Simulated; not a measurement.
# O6HfCs2, a composed functional: a self-consistent calculation at fixed positions

Program: an electronic-structure code (development build), plane waves with its own PAW datasets. The cell is a known structure type with other elements put in, at an estimated volume, with no exact symmetry. It was generated, and needn't be a real material.

## Input

Lengths are in Å, energies in eV and positions fractional. Keys for the starting density, mixing and convergence are left out.

```yaml
crystal:
  lattice:
    - [0.02859896, 4.33183498, 4.35553697]
    - [4.36644264, 0.0096628, 4.37447312]
    - [4.35015815, 4.33448664, 0.0259473]
  atoms:
    - { symbol: O, position: [0.785052, 0.23034, 0.224185] }
    - { symbol: O, position: [0.226849, 0.750987, 0.247332] }
    - { symbol: O, position: [0.241784, 0.761331, 0.752593] }
    - { symbol: O, position: [0.764161, 0.268952, 0.731914] }
    - { symbol: O, position: [0.250298, 0.248492, 0.747308] }
    - { symbol: O, position: [0.759027, 0.757453, 0.239973] }
    - { symbol: Hf, position: [0.979386, 0.010242, 0.009747] }
    - { symbol: Cs, position: [0.269156, 0.245898, 0.250402] }
    - { symbol: Cs, position: [0.747014, 0.753842, 0.745576] }
kpoints:
  mp_grid: { grid: [4, 4, 4], shift: [0.5, 0.0, 0.0] }
magnetization:
  spin_polarized: false
scf:
  occupations: { method: cold, width: 0.1124 }
  lower_state_search: "off"
hamiltonian:
  pseudopotentials: { kind: paw }
  xc: { exchange: { b88: 0.86, pbe: 0.14 }, correlation: pbe }
basis:
  ecutwfc: 420
```

## Result

- Free energy: -30534.3363 eV per cell, -3392.7040 eV per atom (its zero depends on the PAW datasets)
- Energy extrapolated to zero smearing: -30534.3259 eV per cell
- Valence electrons: 80
- k-points at the start of the run: 32
- Spin: not polarised

Electrons near each atom are the smooth valence density's integral over a sphere (radii in Å: O 0.95, Hf 1.40, Cs 1.40). The spheres may overlap, only waves up to 11 Å⁻¹ are summed, and the values aren't ionic charges.

| Atom | Electrons |
|---|---|
| O 1 | 5.52 |
| O 2 | 5.37 |
| O 3 | 5.33 |
| O 4 | 5.36 |
| O 5 | 5.32 |
| O 6 | 5.40 |
| Hf 7 | 24.54 |
| Cs 8 | 6.72 |
| Cs 9 | 6.72 |

Long-wave Fourier components of the smooth valence density, as its integral over the cell times exp(-iG·r), in electrons:

| h k l | d, Å | Re | Im |
|---|---|---|---|
| 1 1 1 | 5.038 | 24.7 | 0.08 |
| 0 1 0 | 5.023 | 22.8 | -1.36 |
| 0 0 1 | 4.998 | 22.2 | -1.36 |
| 1 0 0 | 4.994 | 23.8 | 2.83 |
| 1 1 0 | 4.352 | 20.9 | 1.40 |
| 0 1 1 | 4.344 | 21.0 | -3.53 |
| 1 0 1 | 4.328 | 21.1 | 0.82 |
| 1 2 1 | 3.090 | 15.1 | -1.72 |
| 2 1 1 | 3.071 | 15.1 | 1.00 |
| 1 1 2 | 3.070 | 15.1 | -2.52 |
| 0 1 -1 | 3.066 | 15.2 | 1.11 |
| 1 -1 0 | 3.062 | 14.9 | 3.14 |
| 1 0 -1 | 3.059 | 14.8 | 4.61 |
| 2 2 1 | 2.632 | 17.1 | 1.07 |

This state isn't known to be the ground state.
